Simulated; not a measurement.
# O6B2Gd2, PBE: a self-consistent calculation at fixed positions

Program: an electronic-structure code (development build), plane waves with its own PAW datasets. The cell matches entry 4001742 of the Crystallography Open Database, at 0.993 times its volume per atom.

## Input

Lengths are in Å, energies in eV and positions fractional. Keys for the starting density, mixing and convergence are left out.

```yaml
crystal:
  lattice:
    - [2.053185, 3.556219, 0.0]
    - [-2.053185, 3.556219, 0.0]
    - [0.0, 0.0, 8.573146]
  atoms:
    - { symbol: O, position: [0.148, 0.148, 0.25] }
    - { symbol: O, position: [0.852, 0.296, 0.75] }
    - { symbol: O, position: [0.704, 0.148, 0.25] }
    - { symbol: O, position: [0.852, 0.852, 0.75] }
    - { symbol: O, position: [0.148, 0.704, 0.25] }
    - { symbol: O, position: [0.296, 0.852, 0.75] }
    - { symbol: B, position: [0.3333, 0.3334, 0.25] }
    - { symbol: B, position: [0.6666, 0.6667, 0.75] }
    - { symbol: Gd, position: [0.0, 0.0, 0.0] }
    - { symbol: Gd, position: [0.0, 0.0, 0.5] }
kpoints:
  mp_grid: { grid: [5, 5, 2], shift: [0.0, 0.0, 0.5] }
magnetization:
  spin_polarized: false
scf:
  occupations: { method: fermi_dirac }
  lower_state_search: "off"
hamiltonian:
  pseudopotentials: { kind: paw }
  xc: pbe
basis:
  ecutwfc: 420
```

## Result

- Free energy: -22361.4440 eV per cell, -2236.1444 eV per atom (its zero depends on the PAW datasets)
- Energy extrapolated to zero smearing: -22360.6577 eV per cell
- Valence electrons: 78
- k-points at the start of the run: 9
- Spin: not polarised

Electrons near each atom are the smooth valence density's integral over a sphere (radii in Å: O 0.95, B 1.15, Gd 1.40). The spheres may overlap, only waves up to 11 Å⁻¹ are summed, and the values aren't ionic charges.

| Atom | Electrons |
|---|---|
| O 1 | 5.93 |
| O 2 | 5.93 |
| O 3 | 5.93 |
| O 4 | 5.93 |
| O 5 | 5.93 |
| O 6 | 5.93 |
| B 7 | 6.23 |
| B 8 | 6.23 |
| Gd 9 | 15.91 |
| Gd 10 | 15.91 |

Long-wave Fourier components of the smooth valence density, as its integral over the cell times exp(-iG·r), in electrons:

| h k l | d, Å | Re | Im |
|---|---|---|---|
| 0 0 2 | 4.287 | -8.94 | 0.00 |
| 0 1 0 | 3.556 | 31.3 | 0.00 |
| 1 0 0 | 3.556 | 31.3 | 0.00 |
| 1 1 0 | 3.556 | 31.3 | 0.00 |
| 0 1 1 | 3.285 | -8.56 | 0.00 |
| 0 1 -1 | 3.285 | 8.56 | 0.00 |
| 1 0 1 | 3.285 | -8.56 | 0.00 |
| 1 0 -1 | 3.285 | 8.56 | 0.00 |
| 1 1 1 | 3.285 | 8.56 | 0.00 |
| 1 1 -1 | 3.285 | -8.56 | 0.00 |
| 0 1 2 | 2.737 | 13.2 | 0.00 |
| 0 1 -2 | 2.737 | 13.2 | 0.00 |
| 1 0 2 | 2.737 | 13.2 | 0.00 |
| 1 0 -2 | 2.737 | 13.2 | 0.00 |

This state isn't known to be the ground state.
